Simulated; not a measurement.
# Sc6RhTe2, LDA: a self-consistent calculation at fixed positions

Program: an electronic-structure code (development build), plane waves with its own PAW datasets. The cell is disordered. It was generated, and needn't be a real material.

## Input

Lengths are in Å, energies in eV and positions fractional. Keys for the starting density, mixing and convergence are left out.

```yaml
crystal:
  lattice:
    - [7.669145, -0.05793, -0.266349]
    - [1.454096, 5.841879, 1.681404]
    - [-0.807211, -0.05756, 4.799962]
  atoms:
    - { symbol: Sc, position: [0.364332, 0.83738, 0.940609] }
    - { symbol: Sc, position: [0.026862, 0.802064, 0.23519] }
    - { symbol: Sc, position: [0.815311, 0.205406, 0.716097] }
    - { symbol: Sc, position: [0.428291, 0.527406, 0.546595] }
    - { symbol: Sc, position: [0.697563, 0.821852, 0.507845] }
    - { symbol: Sc, position: [0.763945, 0.513117, 0.114522] }
    - { symbol: Rh, position: [0.132192, 0.210612, 0.272988] }
    - { symbol: Te, position: [0.124573, 0.557552, 0.833451] }
    - { symbol: Te, position: [0.437518, 0.231985, 0.087882] }
kpoints:
  mp_grid: { grid: [3, 3, 4], shift: [0.5, 0.5, 0.5] }
magnetization:
  spin_polarized: false
scf:
  occupations: { method: fermi_dirac }
  lower_state_search: "off"
hamiltonian:
  pseudopotentials: { kind: paw }
  xc: lda
basis:
  ecutwfc: 420
```

## Result

- Free energy: -32467.1891 eV per cell, -3607.4655 eV per atom (its zero depends on the PAW datasets)
- Energy extrapolated to zero smearing: -32466.9857 eV per cell
- Valence electrons: 115
- k-points at the start of the run: 18
- Spin: not polarised

Electrons near each atom are the smooth valence density's integral over a sphere (radii in Å: Sc 1.40, Rh 1.40, Te 1.40). The spheres may overlap, only waves up to 11 Å⁻¹ are summed, and the values aren't ionic charges.

| Atom | Electrons |
|---|---|
| Sc 1 | 9.55 |
| Sc 2 | 9.63 |
| Sc 3 | 9.45 |
| Sc 4 | 9.65 |
| Sc 5 | 9.58 |
| Sc 6 | 9.58 |
| Rh 7 | 16.10 |
| Te 8 | 14.35 |
| Te 9 | 14.31 |

Long-wave Fourier components of the smooth valence density, as its integral over the cell times exp(-iG·r), in electrons:

| h k l | d, Å | Re | Im |
|---|---|---|---|
| 1 0 0 | 7.238 | 3.43 | -12.4 |
| 0 1 0 | 5.875 | -11.5 | -4.69 |
| 1 1 0 | 5.321 | -5.88 | 4.07 |
| 0 0 1 | 4.592 | 11.5 | -9.38 |
| 1 0 -1 | 4.430 | 4.13 | -7.05 |
| 0 1 1 | 4.213 | -13.5 | -14.8 |
| 1 -1 0 | 4.056 | 3.68 | 0.59 |
| 1 -1 -1 | 3.711 | 1.70 | 5.47 |
| 2 0 0 | 3.619 | -0.77 | -2.93 |
| 1 1 1 | 3.575 | -14.5 | 13.1 |
| 2 1 0 | 3.539 | 4.76 | 2.46 |
| 1 0 1 | 3.490 | -5.99 | -15.5 |
| 1 1 -1 | 3.385 | 3.80 | -11.2 |
| 2 0 -1 | 3.285 | 12.2 | 16.1 |

This state isn't known to be the ground state.
